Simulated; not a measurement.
# SeMg, PBE: a self-consistent calculation at fixed positions

Program: an electronic-structure code (development build), plane waves with its own PAW datasets. The cell is a known structure type with other elements put in, at an estimated volume. It was generated, and needn't be a real material.

## Input

Lengths are in Å, energies in eV and positions fractional. Keys for the starting density, mixing and convergence are left out.

```yaml
crystal:
  lattice:
    - [0.0, 2.688961, 2.688961]
    - [2.688961, 0.0, 2.688961]
    - [2.688961, 2.688961, 0.0]
  atoms:
    - { symbol: Se, position: [0.5, 0.5, 0.5] }
    - { symbol: Mg, position: [0.0, 0.0, 0.0] }
kpoints:
  mp_grid: { grid: [6, 6, 6], shift: [0.0, 0.0, 0.0] }
magnetization:
  spin_polarized: false
scf:
  occupations: { method: cold, width: 0.0147 }
  lower_state_search: "off"
hamiltonian:
  pseudopotentials: { kind: paw }
  xc: pbe
basis:
  ecutwfc: 420
```

## Result

- Free energy: -7395.3152 eV per cell, -3697.6576 eV per atom (its zero depends on the PAW datasets)
- Energy extrapolated to zero smearing: -7395.3152 eV per cell
- Valence electrons: 26
- k-points at the start of the run: 16
- Spin: not polarised

Electrons near each atom are the smooth valence density's integral over a sphere (radii in Å: Se 1.40, Mg 1.40). The spheres may overlap, only waves up to 11 Å⁻¹ are summed, and the values aren't ionic charges.

| Atom | Electrons |
|---|---|
| Se 1 | 15.28 |
| Mg 2 | 9.02 |

Long-wave Fourier components of the smooth valence density, as its integral over the cell times exp(-iG·r), in electrons:

| h k l | d, Å | Re | Im |
|---|---|---|---|
| 0 0 1 | 3.105 | -4.05 | 0.00 |
| 0 1 0 | 3.105 | -4.05 | 0.00 |
| 1 0 0 | 3.105 | -4.05 | 0.00 |
| 1 1 1 | 3.105 | -4.05 | 0.00 |
| 0 1 1 | 2.689 | 16.8 | 0.00 |
| 1 0 1 | 2.689 | 16.8 | 0.00 |
| 1 1 0 | 2.689 | 16.8 | 0.00 |
| 1 2 1 | 1.901 | 12.9 | 0.00 |
| 2 1 1 | 1.901 | 12.9 | 0.00 |
| 0 1 -1 | 1.901 | 12.9 | 0.00 |
| 1 0 -1 | 1.901 | 12.9 | 0.00 |
| 1 1 2 | 1.901 | 12.9 | 0.00 |
| 1 -1 0 | 1.901 | 12.9 | 0.00 |
| 0 1 2 | 1.621 | -1.19 | 0.00 |

This state isn't known to be the ground state.
